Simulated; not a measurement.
# Ge2Fe2Ho, r2SCAN: a self-consistent calculation at fixed positions

Program: an electronic-structure code (development build), plane waves with its own PAW datasets. The cell is a known structure type with other elements put in, at an estimated volume. It was generated, and needn't be a real material.

## Input

Lengths are in Å, energies in eV and positions fractional. Keys for the starting density, mixing and convergence are left out.

```yaml
crystal:
  lattice:
    - [0.0, 3.92850237, 0.0]
    - [3.92850237, 0.0, 0.0]
    - [1.96425118, 1.96425118, -5.18687451]
  atoms:
    - { symbol: Ge, position: [0.38, 0.38, 0.24] }
    - { symbol: Ge, position: [0.62, 0.62, 0.76] }
    - { symbol: Fe, position: [0.75, 0.25, 0.5] }
    - { symbol: Fe, position: [0.25, 0.75, 0.5] }
    - { symbol: Ho, position: [0.0, 0.0, 0.0] }
kpoints:
  mp_grid: { grid: [5, 5, 4], shift: [0.5, 0.5, 0.5] }
magnetization:
  spin_polarized: false
scf:
  occupations: { method: gaussian, width: 0.0308 }
hamiltonian:
  pseudopotentials: { kind: paw }
  xc: r2scan
basis:
  ecutwfc: 500
```

## Result

- Free energy: -28906.1102 eV per cell, -5781.2220 eV per atom (its zero depends on the PAW datasets)
- Energy extrapolated to zero smearing: -28906.1014 eV per cell
- Valence electrons: 81
- k-points at the start of the run: 50 (the crystal's symmetry wasn't imposed)
- Spin: not polarised

Electrons near each atom are the smooth valence density's integral over a sphere (radii in Å: Ge 1.40, Fe 1.40, Ho 1.40). The spheres may overlap, only waves up to 11 Å⁻¹ are summed, and the values aren't ionic charges.

| Atom | Electrons |
|---|---|
| Ge 1 | 13.46 |
| Ge 2 | 13.46 |
| Fe 3 | 15.89 |
| Fe 4 | 15.89 |
| Ho 5 | 18.91 |

Long-wave Fourier components of the smooth valence density, as its integral over the cell times exp(-iG·r), in electrons:

| h k l | d, Å | Re | Im |
|---|---|---|---|
| 0 0 1 | 5.187 | -9.29 | 0.00 |
| 0 1 0 | 3.674 | -0.38 | 0.00 |
| 1 0 0 | 3.674 | -0.38 | 0.00 |
| 0 1 1 | 3.674 | -0.38 | 0.00 |
| 1 0 1 | 3.674 | -0.38 | 0.00 |
| 1 1 1 | 2.778 | 9.44 | 0.00 |
| 1 -1 0 | 2.778 | 9.44 | 0.00 |
| 0 1 -1 | 2.596 | 23.4 | 0.00 |
| 1 0 -1 | 2.596 | 23.4 | 0.00 |
| 0 1 2 | 2.596 | 23.4 | 0.00 |
| 1 0 2 | 2.596 | 23.4 | 0.00 |
| 0 0 2 | 2.593 | 15.2 | 0.00 |
| 1 1 0 | 2.449 | 32.6 | 0.00 |
| 1 -1 1 | 2.449 | 32.6 | 0.00 |

This state isn't known to be the ground state.
